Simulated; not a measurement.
# Sr2Cu6P5, PBE: a self-consistent calculation at fixed positions

Program: an electronic-structure code (development build), plane waves with its own PAW datasets. The cell is a slab in vacuum. It was generated, and needn't be a real material.

## Input

Lengths are in Å, energies in eV and positions fractional. Keys for the starting density, mixing and convergence are left out.

```yaml
crystal:
  lattice:
    - [12.76712, 0.0, 0.0]
    - [-0.017548, -5.87639, 0.0]
    - [0.0, 0.0, 19.45710821]
  atoms:
    - { symbol: Sr, position: [0.341791, 0.857966, 0.56050684] }
    - { symbol: Sr, position: [0.733365, 0.384614, 0.51365562] }
    - { symbol: Cu, position: [0.953344, 0.125943, 0.55685409] }
    - { symbol: Cu, position: [0.946832, 0.604639, 0.56189448] }
    - { symbol: Cu, position: [0.150246, 0.084614, 0.52974708] }
    - { symbol: Cu, position: [0.144092, 0.634813, 0.52893258] }
    - { symbol: Cu, position: [0.514701, 0.121732, 0.47215961] }
    - { symbol: Cu, position: [0.509577, 0.611981, 0.47126923] }
    - { symbol: P, position: [0.02012, 0.364601, 0.46633217] }
    - { symbol: P, position: [0.834115, 0.880902, 0.49594485] }
    - { symbol: P, position: [0.212779, 0.885621, 0.43685834] }
    - { symbol: P, position: [0.632772, 0.86269, 0.52067535] }
    - { symbol: P, position: [0.447773, 0.372618, 0.56314166] }
kpoints:
  mp_grid: { grid: [2, 3, 1], shift: [0.0, 0.5, 0.0] }
magnetization:
  spin_polarized: false
scf:
  occupations: { method: fermi_dirac, width: 0.0209 }
  lower_state_search: "off"
hamiltonian:
  pseudopotentials: { kind: paw }
  xc: pbe
efield:
  axis: 3
  dipole_correction: true
basis:
  ecutwfc: 420
```

## Result

- Free energy: -50611.3082 eV per cell, -3893.1776 eV per atom (its zero depends on the PAW datasets)
- Energy extrapolated to zero smearing: -50611.3015 eV per cell
- Valence electrons: 159
- k-points at the start of the run: 4
- Spin: not polarised

Electrons near each atom are the smooth valence density's integral over a sphere (radii in Å: Sr 1.40, Cu 1.40, P 1.39). The spheres may overlap, only waves up to 11 Å⁻¹ are summed, and the values aren't ionic charges.

| Atom | Electrons |
|---|---|
| Sr 1 | 8.05 |
| Sr 2 | 7.98 |
| Cu 3 | 18.36 |
| Cu 4 | 18.26 |
| Cu 5 | 18.41 |
| Cu 6 | 18.32 |
| Cu 7 | 18.31 |
| Cu 8 | 18.34 |
| P 9 | 4.15 |
| P 10 | 4.22 |
| P 11 | 4.16 |
| P 12 | 4.33 |
| P 13 | 4.23 |

Long-wave Fourier components of the smooth valence density, as its integral over the cell times exp(-iG·r), in electrons:

| h k l | d, Å | Re | Im |
|---|---|---|---|
| 0 0 1 | 19.457 | -152 | 17.8 |
| 1 0 0 | 12.767 | 15.2 | -13.1 |
| 1 0 1 | 10.674 | -11.4 | 30.4 |
| 1 0 -1 | 10.674 | -15.5 | -5.40 |
| 0 0 2 | 9.729 | 131 | -32.2 |
| 1 0 2 | 7.738 | 4.31 | -44.8 |
| 1 0 -2 | 7.738 | 12.8 | 23.3 |
| 0 0 3 | 6.486 | -102 | 40.9 |
| 2 0 0 | 6.383 | 44.3 | -13.9 |
| 2 0 1 | 6.065 | -47.8 | 17.6 |
| 2 0 -1 | 6.065 | -36.0 | 12.6 |
| 0 1 0 | 5.876 | 3.40 | 5.12 |
| 1 0 3 | 5.782 | 5.35 | 55.5 |
| 1 0 -3 | 5.782 | -8.10 | -38.4 |

This state isn't known to be the ground state.
